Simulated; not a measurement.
# RhO4, PBE: a self-consistent calculation at fixed positions

Program: an electronic-structure code (development build), plane waves with its own PAW datasets. The system is an isolated atom, molecule or cluster in a periodic box.

## Input

Lengths are in Å, energies in eV and positions fractional. Keys for the starting density, mixing and convergence are left out.

```yaml
crystal:
  lattice:
    - [12.896034, 0.0, 0.0]
    - [0.0, 12.896034, 0.0]
    - [0.0, 0.0, 12.896034]
  atoms:
    - { symbol: Rh, position: [0.5, 0.5, 0.5] }
    - { symbol: O, position: [0.57955578, 0.57955578, 0.57955578] }
    - { symbol: O, position: [0.57955578, 0.42044422, 0.42044422] }
    - { symbol: O, position: [0.42044422, 0.57955578, 0.42044422] }
    - { symbol: O, position: [0.42044422, 0.42044422, 0.57955578] }
kpoints:
  mp_grid: { grid: [1, 1, 1], shift: [0.0, 0.0, 0.0] }
magnetization:
  spin_polarized: false
scf:
  occupations: { method: fermi_dirac, width: 0.0163 }
  lower_state_search: "off"
hamiltonian:
  pseudopotentials: { kind: paw }
  xc: pbe
basis:
  ecutwfc: 420
```

## Result

- Free energy: -8662.0874 eV per cell, -1732.4175 eV per atom (its zero depends on the PAW datasets)
- Energy extrapolated to zero smearing: -8662.0691 eV per cell
- Valence electrons: 41
- k-points at the start of the run: 1
- Spin: not polarised

Electrons near each atom are the smooth valence density's integral over a sphere (radii in Å: Rh 1.40, O 0.95). The spheres may overlap, only waves up to 11 Å⁻¹ are summed, and the values aren't ionic charges.

| Atom | Electrons |
|---|---|
| Rh 1 | 17.57 |
| O 2 | 5.47 |
| O 3 | 5.47 |
| O 4 | 5.47 |
| O 5 | 5.47 |

Long-wave Fourier components of the smooth valence density, as its integral over the cell times exp(-iG·r), in electrons:

| h k l | d, Å | Re | Im |
|---|---|---|---|
| 0 0 1 | 12.896 | -37.1 | 0.00 |
| 0 1 0 | 12.896 | -37.1 | 0.00 |
| 1 0 0 | 12.896 | -37.1 | 0.00 |
| 0 1 1 | 9.119 | 33.7 | 0.00 |
| 0 1 -1 | 9.119 | 33.7 | 0.00 |
| 1 0 1 | 9.119 | 33.7 | 0.00 |
| 1 0 -1 | 9.119 | 33.7 | 0.00 |
| 1 1 0 | 9.119 | 33.7 | 0.00 |
| 1 -1 0 | 9.119 | 33.7 | 0.00 |
| 1 1 1 | 7.446 | -30.7 | -2.56 |
| 1 1 -1 | 7.446 | -30.7 | 2.56 |
| 1 -1 1 | 7.446 | -30.7 | 2.56 |
| 1 -1 -1 | 7.446 | -30.7 | -2.56 |
| 0 0 2 | 6.448 | 26.9 | 0.00 |

This state isn't known to be the ground state.
